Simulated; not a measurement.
# Pd4Ag16Tl8, a composed functional: a self-consistent calculation at fixed positions

Program: an electronic-structure code (development build), plane waves with its own PAW datasets. The cell is disordered. It was generated, and needn't be a real material.

## Input

Lengths are in Å, energies in eV and positions fractional. Keys for the starting density, mixing and convergence are left out.

```yaml
crystal:
  lattice:
    - [9.93428, -1.977591, -0.116661]
    - [0.876243, 8.564891, -0.438151]
    - [0.468105, 0.454954, 9.647148]
  atoms:
    - { symbol: Pd, position: [0.498971, 0.808796, 0.713033] }
    - { symbol: Pd, position: [0.457494, 0.087165, 0.555333] }
    - { symbol: Pd, position: [0.88592, 0.562494, 0.043458] }
    - { symbol: Pd, position: [0.450603, 0.813898, 0.330295] }
    - { symbol: Ag, position: [0.61428, 0.360475, 0.401074] }
    - { symbol: Ag, position: [0.982677, 0.794268, 0.561945] }
    - { symbol: Ag, position: [0.854579, 0.219453, 0.969587] }
    - { symbol: Ag, position: [0.561905, 0.066545, 0.943543] }
    - { symbol: Ag, position: [0.326652, 0.379025, 0.511103] }
    - { symbol: Ag, position: [0.06069, 0.979764, 0.914089] }
    - { symbol: Ag, position: [0.477502, 0.36498, 0.790872] }
    - { symbol: Ag, position: [0.040722, 0.801851, 0.237208] }
    - { symbol: Ag, position: [0.177421, 0.059572, 0.426249] }
    - { symbol: Ag, position: [0.430825, 0.142525, 0.233382] }
    - { symbol: Ag, position: [0.029466, 0.321699, 0.579262] }
    - { symbol: Ag, position: [0.789149, 0.907697, 0.773894] }
    - { symbol: Ag, position: [0.734409, 0.224831, 0.658736] }
    - { symbol: Ag, position: [0.254804, 0.706297, 0.559288] }
    - { symbol: Ag, position: [0.539985, 0.697969, 0.994688] }
    - { symbol: Ag, position: [0.736629, 0.837946, 0.403405] }
    - { symbol: Tl, position: [0.790645, 0.88796, 0.090339] }
    - { symbol: Tl, position: [0.195204, 0.27283, 0.065756] }
    - { symbol: Tl, position: [0.862042, 0.165473, 0.296522] }
    - { symbol: Tl, position: [0.198567, 0.586893, 0.895569] }
    - { symbol: Tl, position: [0.405759, 0.49019, 0.213633] }
    - { symbol: Tl, position: [0.886953, 0.520159, 0.369536] }
    - { symbol: Tl, position: [0.707938, 0.583152, 0.640996] }
    - { symbol: Tl, position: [0.29851, 0.878654, 0.066986] }
kpoints:
  mp_grid: { grid: [2, 2, 2], shift: [0.0, 0.5, 0.0] }
magnetization:
  spin_polarized: false
scf:
  occupations: { method: fermi_dirac }
  lower_state_search: "off"
hamiltonian:
  pseudopotentials: { kind: paw }
  xc: { exchange: { pbe: 0.81, rpw86: 0.19 }, correlation: vwn5 }
basis:
  ecutwfc: 420
```

## Result

- Free energy: -243034.9363 eV per cell, -8679.8192 eV per atom (its zero depends on the PAW datasets)
- Energy extrapolated to zero smearing: -243034.7370 eV per cell
- Valence electrons: 480
- k-points at the start of the run: 4
- Spin: not polarised

Electrons near each atom are the smooth valence density's integral over a sphere (radii in Å: Pd 1.40, Ag 1.40, Tl 1.40). The spheres may overlap, only waves up to 11 Å⁻¹ are summed, and the values aren't ionic charges.

| Atom | Electrons |
|---|---|
| Pd 1 | 17.02 |
| Pd 2 | 16.98 |
| Pd 3 | 17.00 |
| Pd 4 | 17.02 |
| Ag 5 | 17.96 |
| Ag 6 | 17.91 |
| Ag 7 | 17.89 |
| Ag 8 | 17.87 |
| Ag 9 | 17.90 |
| Ag 10 | 17.90 |
| Ag 11 | 17.85 |
| Ag 12 | 17.91 |
| Ag 13 | 17.86 |
| Ag 14 | 17.94 |
| Ag 15 | 17.87 |
| Ag 16 | 17.91 |
| Ag 17 | 17.88 |
| Ag 18 | 17.88 |
| Ag 19 | 17.92 |
| Ag 20 | 17.91 |
| Tl 21 | 11.27 |
| Tl 22 | 11.22 |
| Tl 23 | 11.22 |
| Tl 24 | 11.19 |
| Tl 25 | 11.25 |
| Tl 26 | 11.26 |
| Tl 27 | 11.23 |
| Tl 28 | 11.26 |

Long-wave Fourier components of the smooth valence density, as its integral over the cell times exp(-iG·r), in electrons:

| h k l | d, Å | Re | Im |
|---|---|---|---|
| 1 0 0 | 10.082 | -27.2 | 18.9 |
| 0 0 1 | 9.666 | -31.1 | -0.01 |
| 0 1 0 | 8.583 | 38.3 | 12.9 |
| 1 0 1 | 7.073 | -14.2 | 6.63 |
| 1 0 -1 | 6.885 | 29.1 | 24.3 |
| 1 -1 0 | 6.860 | 1.48 | -6.77 |
| 0 1 1 | 6.429 | 22.6 | 6.06 |
| 0 1 -1 | 6.407 | 8.51 | 14.5 |
| 1 1 0 | 6.252 | 4.57 | 21.8 |
| 1 -1 1 | 5.636 | -37.8 | 19.9 |
| 1 -1 -1 | 5.554 | 34.0 | 33.2 |
| 1 1 1 | 5.297 | -9.93 | 9.59 |
| 1 1 -1 | 5.204 | 20.4 | -24.5 |
| 2 0 0 | 5.041 | 30.4 | 33.6 |

This state isn't known to be the ground state.
